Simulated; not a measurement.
# Bi2Pd4O8F2, PBE: a self-consistent calculation at fixed positions

Program: an electronic-structure code (development build), plane waves with its own PAW datasets. The cell is a known structure type with other elements put in, then strained and with its atoms displaced. It was generated, and needn't be a real material.

## Input

Lengths are in Å, energies in eV and positions fractional. Keys for the starting density, mixing and convergence are left out.

```yaml
crystal:
  lattice:
    - [7.018304, -0.012658, 0.000541]
    - [-0.012658, 7.003752, 0.016551]
    - [0.000341, 0.010432, 4.411571]
  atoms:
    - { symbol: Bi, position: [0.22782, 0.258883, 0.483061] }
    - { symbol: Bi, position: [0.76621, 0.737452, 0.479285] }
    - { symbol: Pd, position: [0.003857, 0.011609, 0.004049] }
    - { symbol: Pd, position: [0.521564, 0.989998, 0.060981] }
    - { symbol: Pd, position: [0.509887, 0.495572, 0.009244] }
    - { symbol: Pd, position: [0.000359, 0.519428, 0.024639] }
    - { symbol: O, position: [0.229184, 0.966812, 0.20215] }
    - { symbol: O, position: [0.515818, 0.242864, 0.222267] }
    - { symbol: O, position: [0.249671, 0.519712, 0.23502] }
    - { symbol: O, position: [0.963679, 0.248112, 0.265852] }
    - { symbol: O, position: [0.768205, 0.031878, 0.778285] }
    - { symbol: O, position: [0.021646, 0.737677, 0.775205] }
    - { symbol: O, position: [0.735453, 0.471051, 0.789333] }
    - { symbol: O, position: [0.483766, 0.743571, 0.787383] }
    - { symbol: F, position: [0.742501, 0.241492, 0.514873] }
    - { symbol: F, position: [0.245144, 0.74439, 0.494018] }
kpoints:
  mp_grid: { grid: [3, 3, 4], shift: [0.0, 0.5, 0.5] }
magnetization:
  spin_polarized: false
scf:
  occupations: { method: gaussian, width: 0.0373 }
  lower_state_search: "off"
hamiltonian:
  pseudopotentials: { kind: paw }
  xc: pbe
basis:
  ecutwfc: 420
```

## Result

- Free energy: -58817.9433 eV per cell, -3676.1215 eV per atom (its zero depends on the PAW datasets)
- Energy extrapolated to zero smearing: -58817.9373 eV per cell
- Valence electrons: 164
- k-points at the start of the run: 18
- Spin: not polarised

Electrons near each atom are the smooth valence density's integral over a sphere (radii in Å: Bi 1.40, Pd 1.40, O 0.95, F 0.96). The spheres may overlap, only waves up to 11 Å⁻¹ are summed, and the values aren't ionic charges.

| Atom | Electrons |
|---|---|
| Bi 1 | 12.86 |
| Bi 2 | 12.67 |
| Pd 3 | 17.79 |
| Pd 4 | 17.37 |
| Pd 5 | 17.73 |
| Pd 6 | 17.60 |
| O 7 | 5.60 |
| O 8 | 5.61 |
| O 9 | 5.62 |
| O 10 | 5.59 |
| O 11 | 5.52 |
| O 12 | 5.61 |
| O 13 | 5.60 |
| O 14 | 5.52 |
| F 15 | 6.53 |
| F 16 | 6.52 |

Long-wave Fourier components of the smooth valence density, as its integral over the cell times exp(-iG·r), in electrons:

| h k l | d, Å | Re | Im |
|---|---|---|---|
| 1 0 0 | 7.018 | 3.85 | 3.32 |
| 0 1 0 | 7.004 | -2.01 | 1.12 |
| 1 -1 0 | 4.966 | 4.22 | 0.80 |
| 1 1 0 | 4.949 | -1.50 | 1.69 |
| 0 0 1 | 4.412 | 29.4 | -11.0 |
| 0 1 1 | 3.741 | -13.4 | -0.30 |
| 1 0 1 | 3.735 | -18.7 | 4.66 |
| 1 0 -1 | 3.735 | 13.4 | -0.46 |
| 0 1 -1 | 3.725 | 15.3 | 5.40 |
| 2 0 0 | 3.509 | 21.1 | -7.48 |
| 0 2 0 | 3.502 | 19.9 | -5.12 |
| 1 -1 -1 | 3.304 | -5.43 | -5.63 |
| 1 1 1 | 3.299 | 8.79 | 8.00 |
| 1 -1 1 | 3.293 | -4.02 | 1.58 |

This state isn't known to be the ground state.
